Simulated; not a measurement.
# V4Co4Si3Sb, r2SCAN: a self-consistent calculation at fixed positions

Program: an electronic-structure code (development build), plane waves with its own PAW datasets. The cell is a crystal's, with a point defect. It was generated, and needn't be a real material.

## Input

Lengths are in Å, energies in eV and positions fractional. Keys for the starting density, mixing and convergence are left out.

```yaml
crystal:
  lattice:
    - [6.022014, 0.005423, -0.008426]
    - [0.003276, 3.630042, 0.004533]
    - [-0.009704, 0.008641, 7.096303]
  atoms:
    - { symbol: V, position: [0.033107, 0.251543, 0.81848] }
    - { symbol: V, position: [0.471244, 0.755688, 0.317311] }
    - { symbol: V, position: [0.519098, 0.252341, 0.668973] }
    - { symbol: V, position: [0.980735, 0.750019, 0.175678] }
    - { symbol: Co, position: [0.149915, 0.234731, 0.441696] }
    - { symbol: Co, position: [0.355058, 0.75165, 0.938572] }
    - { symbol: Co, position: [0.64604, 0.236237, 0.054753] }
    - { symbol: Co, position: [0.846091, 0.750767, 0.562575] }
    - { symbol: Si, position: [0.261047, 0.245197, 0.125551] }
    - { symbol: Si, position: [0.24192, 0.75214, 0.627356] }
    - { symbol: Si, position: [0.768985, 0.245859, 0.37131] }
    - { symbol: Sb, position: [0.730574, 0.75039, 0.875749] }
kpoints:
  mp_grid: { grid: [3, 5, 3], shift: [0.0, 0.5, 0.5] }
magnetization:
  spin_polarized: false
scf:
  occupations: { method: fermi_dirac }
  lower_state_search: "off"
hamiltonian:
  pseudopotentials: { kind: paw }
  xc: r2scan
basis:
  ecutwfc: 500
```

## Result

- Free energy: -40613.9541 eV per cell, -3384.4962 eV per atom (its zero depends on the PAW datasets)
- Energy extrapolated to zero smearing: -40613.8056 eV per cell
- Valence electrons: 147
- k-points at the start of the run: 23
- Spin: not polarised

Electrons near each atom are the smooth valence density's integral over a sphere (radii in Å: V 1.40, Co 1.39, Si 1.40, Sb 1.40). The spheres may overlap, only waves up to 11 Å⁻¹ are summed, and the values aren't ionic charges.

| Atom | Electrons |
|---|---|
| V 1 | 12.23 |
| V 2 | 12.11 |
| V 3 | 12.27 |
| V 4 | 12.18 |
| Co 5 | 17.16 |
| Co 6 | 17.34 |
| Co 7 | 17.46 |
| Co 8 | 17.22 |
| Si 9 | 3.96 |
| Si 10 | 3.99 |
| Si 11 | 3.89 |
| Sb 12 | 14.04 |

Long-wave Fourier components of the smooth valence density, as its integral over the cell times exp(-iG·r), in electrons:

| h k l | d, Å | Re | Im |
|---|---|---|---|
| 0 0 1 | 7.096 | 7.11 | 7.88 |
| 1 0 0 | 6.022 | -2.35 | 8.40 |
| 1 0 -1 | 4.598 | -9.19 | 7.48 |
| 1 0 1 | 4.585 | -22.6 | 5.59 |
| 0 1 0 | 3.630 | 3.00 | 8.61 |
| 0 0 2 | 3.548 | 17.6 | 7.35 |
| 0 1 1 | 3.235 | 2.73 | 5.34 |
| 0 1 -1 | 3.228 | -2.99 | 7.90 |
| 1 1 0 | 3.111 | -8.97 | -1.44 |
| 1 -1 0 | 3.106 | 8.45 | 0.99 |
| 1 0 -2 | 3.061 | -21.0 | 2.63 |
| 1 0 2 | 3.053 | 18.2 | 0.33 |
| 2 0 0 | 3.011 | 4.74 | -2.43 |
| 1 1 1 | 2.850 | 26.1 | -5.25 |

This state isn't known to be the ground state.
